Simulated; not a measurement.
# Mn2Sn2O6, r2SCAN: a self-consistent calculation at fixed positions

Program: an electronic-structure code (development build), plane waves with its own PAW datasets. The cell matches entry 1004021 of the Crystallography Open Database, at 1.043 times its volume per atom.

## Input

Lengths are in Å, energies in eV and positions fractional. Keys for the starting density, mixing and convergence are left out.

```yaml
crystal:
  lattice:
    - [0.0, -3.072419, 4.482458]
    - [2.536604, -1.733603, -4.482458]
    - [3.284599, 1.733603, 4.482458]
  atoms:
    - { symbol: Mn, position: [0.6383, 0.3617, 0.0851] }
    - { symbol: Mn, position: [0.3617, 0.6383, 0.9149] }
    - { symbol: Sn, position: [0.8488, 0.1512, 0.4536] }
    - { symbol: Sn, position: [0.1512, 0.8488, 0.5464] }
    - { symbol: O, position: [0.04, 0.557, 0.744] }
    - { symbol: O, position: [0.443, 0.227, 0.744] }
    - { symbol: O, position: [0.773, 0.96, 0.744] }
    - { symbol: O, position: [0.96, 0.443, 0.256] }
    - { symbol: O, position: [0.557, 0.773, 0.256] }
    - { symbol: O, position: [0.227, 0.04, 0.256] }
kpoints:
  mp_grid: { grid: [4, 4, 4], shift: [0.0, 0.0, 0.0] }
magnetization:
  spin_polarized: false
scf:
  occupations: { method: fermi_dirac }
  lower_state_search: "off"
hamiltonian:
  pseudopotentials: { kind: paw }
  xc: r2scan
basis:
  ecutwfc: 500
```

## Result

- Free energy: -23292.2415 eV per cell, -2329.2242 eV per atom (its zero depends on the PAW datasets)
- Energy extrapolated to zero smearing: -23292.0455 eV per cell
- Valence electrons: 94
- k-points at the start of the run: 14
- Spin: not polarised

Electrons near each atom are the smooth valence density's integral over a sphere (radii in Å: Mn 1.40, Sn 1.40, O 0.95). The spheres may overlap, only waves up to 11 Å⁻¹ are summed, and the values aren't ionic charges.

| Atom | Electrons |
|---|---|
| Mn 1 | 14.07 |
| Mn 2 | 14.07 |
| Sn 3 | 12.51 |
| Sn 4 | 12.51 |
| O 5 | 5.70 |
| O 6 | 5.70 |
| O 7 | 5.70 |
| O 8 | 5.70 |
| O 9 | 5.70 |
| O 10 | 5.70 |

Long-wave Fourier components of the smooth valence density, as its integral over the cell times exp(-iG·r), in electrons:

| h k l | d, Å | Re | Im |
|---|---|---|---|
| 0 0 1 | 4.903 | -0.11 | 0.00 |
| 0 1 0 | 4.482 | -2.02 | 0.00 |
| 1 0 0 | 4.482 | -2.02 | 0.00 |
| 1 -1 1 | 4.482 | -2.02 | 0.00 |
| 0 1 -1 | 3.964 | -14.3 | 0.00 |
| 1 0 1 | 3.964 | -14.3 | 0.00 |
| 1 -1 0 | 3.964 | -14.3 | 0.00 |
| 1 0 -1 | 2.898 | -28.1 | 0.00 |
| 0 1 1 | 2.898 | -28.1 | 0.00 |
| 1 -1 2 | 2.898 | -28.1 | 0.00 |
| 1 1 0 | 2.717 | 22.4 | 0.00 |
| 2 -1 1 | 2.717 | 22.4 | 0.00 |
| 1 -2 1 | 2.717 | 22.4 | 0.00 |
| 0 1 -2 | 2.495 | 6.00 | 0.00 |

This state isn't known to be the ground state.
